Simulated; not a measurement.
# Li2Br2Lu, r2SCAN: a self-consistent calculation at fixed positions

Program: an electronic-structure code (development build), plane waves with its own PAW datasets. The cell is a crystal's, with a point defect. It was generated, and needn't be a real material.

## Input

Lengths are in Å, energies in eV and positions fractional. Keys for the starting density, mixing and convergence are left out.

```yaml
crystal:
  lattice:
    - [-2.932269, 5.986446, 2.994207]
    - [2.96225, 0.024193, 2.975801]
    - [2.982505, 3.016372, 0.003939]
  atoms:
    - { symbol: Li, position: [0.99614, 0.00306, 0.984472] }
    - { symbol: Li, position: [0.506512, 0.511693, 0.984953] }
    - { symbol: Br, position: [0.245673, 0.745064, 0.511732] }
    - { symbol: Br, position: [0.754877, 0.255845, 0.503653] }
    - { symbol: Lu, position: [0.860764, 0.637966, 0.775669] }
kpoints:
  mp_grid: { grid: [3, 5, 5], shift: [0.5, 0.5, 0.0] }
magnetization:
  spin_polarized: false
scf:
  occupations: { method: fermi_dirac }
  lower_state_search: "off"
hamiltonian:
  pseudopotentials: { kind: paw }
  xc: r2scan
basis:
  ecutwfc: 500
```

## Result

- Free energy: -20739.6607 eV per cell, -4147.9321 eV per atom (its zero depends on the PAW datasets)
- Energy extrapolated to zero smearing: -20739.5926 eV per cell
- Valence electrons: 45
- k-points at the start of the run: 38
- Spin: not polarised

Electrons near each atom are the smooth valence density's integral over a sphere (radii in Å: Li 1.40, Br 1.40, Lu 1.40). The spheres may overlap, only waves up to 11 Å⁻¹ are summed, and the values aren't ionic charges.

| Atom | Electrons |
|---|---|
| Li 1 | 2.94 |
| Li 2 | 2.60 |
| Br 3 | 6.15 |
| Br 4 | 6.43 |
| Lu 5 | 23.46 |

Long-wave Fourier components of the smooth valence density, as its integral over the cell times exp(-iG·r), in electrons:

| h k l | d, Å | Re | Im |
|---|---|---|---|
| 1 0 0 | 6.870 | 15.1 | 17.8 |
| 1 0 1 | 3.618 | -12.4 | 14.6 |
| 0 1 1 | 3.592 | -16.1 | -9.81 |
| 0 1 0 | 3.583 | -12.4 | 14.7 |
| 1 1 1 | 3.458 | -6.00 | -17.9 |
| 0 0 1 | 3.452 | -0.17 | 19.0 |
| 2 0 0 | 3.435 | -6.58 | 18.3 |
| 1 -1 0 | 3.421 | 0.06 | -18.1 |
| 2 0 1 | 2.999 | -7.95 | -0.29 |
| 1 1 0 | 2.978 | -7.96 | -0.30 |
| 1 -1 -1 | 2.965 | -7.05 | -5.49 |
| 2 1 1 | 2.751 | 10.5 | -11.7 |
| 1 0 -1 | 2.734 | 13.8 | -8.04 |
| 2 -1 0 | 2.718 | 14.0 | -7.82 |

This state isn't known to be the ground state.
